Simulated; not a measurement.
# O2C3H6, a composed functional: a self-consistent calculation at fixed positions

Program: an electronic-structure code (development build), plane waves with its own PAW datasets. The system is an isolated atom, molecule or cluster in a periodic box.

## Input

Lengths are in Å, energies in eV and positions fractional. Keys for the starting density, mixing and convergence are left out.

```yaml
crystal:
  lattice:
    - [14.107704, 0.0, 0.0]
    - [0.0, 15.043777, 0.0]
    - [0.0, 0.0, 14.770218]
  atoms:
    - { symbol: O, position: [0.560041668, 0.484411075, 0.460933002] }
    - { symbol: C, position: [0.549820882, 0.566082852, 0.510477358] }
    - { symbol: C, position: [0.466142292, 0.44669405, 0.451428495] }
    - { symbol: O, position: [0.403151642, 0.484670672, 0.515156121] }
    - { symbol: C, position: [0.444559112, 0.566678474, 0.543112286] }
    - { symbol: H, position: [0.562341322, 0.619896537, 0.466611626] }
    - { symbol: H, position: [0.596848358, 0.566101033, 0.567934672] }
    - { symbol: H, position: [0.441664358, 0.464462158, 0.385068386] }
    - { symbol: H, position: [0.470368457, 0.378066234, 0.460662956] }
    - { symbol: H, position: [0.444932763, 0.569243606, 0.614931614] }
    - { symbol: H, position: [0.40756478, 0.621933766, 0.51653495] }
kpoints:
  mp_grid: { grid: [1, 1, 1], shift: [0.0, 0.0, 0.0] }
magnetization:
  spin_polarized: false
scf:
  occupations: { method: methfessel_paxton, width: 0.0234 }
  lower_state_search: "off"
hamiltonian:
  pseudopotentials: { kind: paw }
  xc: { exchange: r2scan, correlation: pbe }
basis:
  ecutwfc: 500
```

## Result

- Free energy: -1987.0825 eV per cell, -180.6439 eV per atom (its zero depends on the PAW datasets)
- Energy extrapolated to zero smearing: -1987.0825 eV per cell
- Valence electrons: 30
- k-points at the start of the run: 1
- Spin: not polarised

Electrons near each atom are the smooth valence density's integral over a sphere (radii in Å: O 0.95, C 1.06, H 0.66). The spheres may overlap, only waves up to 11 Å⁻¹ are summed, and the values aren't ionic charges.

| Atom | Electrons |
|---|---|
| O 1 | 5.97 |
| C 2 | 4.79 |
| C 3 | 4.96 |
| O 4 | 6.01 |
| C 5 | 4.83 |
| H 6 | 0.95 |
| H 7 | 0.92 |
| H 8 | 0.94 |
| H 9 | 0.96 |
| H 10 | 0.94 |
| H 11 | 0.94 |

Long-wave Fourier components of the smooth valence density, as its integral over the cell times exp(-iG·r), in electrons:

| h k l | d, Å | Re | Im |
|---|---|---|---|
| 0 1 0 | 15.044 | -27.6 | 1.89 |
| 0 0 1 | 14.770 | -28.3 | -0.70 |
| 1 0 0 | 14.108 | -26.8 | -2.61 |
| 0 1 1 | 10.540 | 24.4 | -1.07 |
| 0 1 -1 | 10.540 | 27.6 | -2.52 |
| 1 1 0 | 10.291 | 24.1 | 0.77 |
| 1 -1 0 | 10.291 | 25.1 | 4.07 |
| 1 0 1 | 10.202 | 26.0 | 3.22 |
| 1 0 -1 | 10.202 | 24.5 | 1.63 |
| 1 1 1 | 8.443 | -22.0 | -1.23 |
| 1 1 -1 | 8.443 | -23.4 | -0.13 |
| 1 -1 1 | 8.443 | -25.9 | -4.88 |
| 1 -1 -1 | 8.443 | -21.4 | -2.76 |
| 0 2 0 | 7.522 | 21.3 | -2.71 |

This state isn't known to be the ground state.
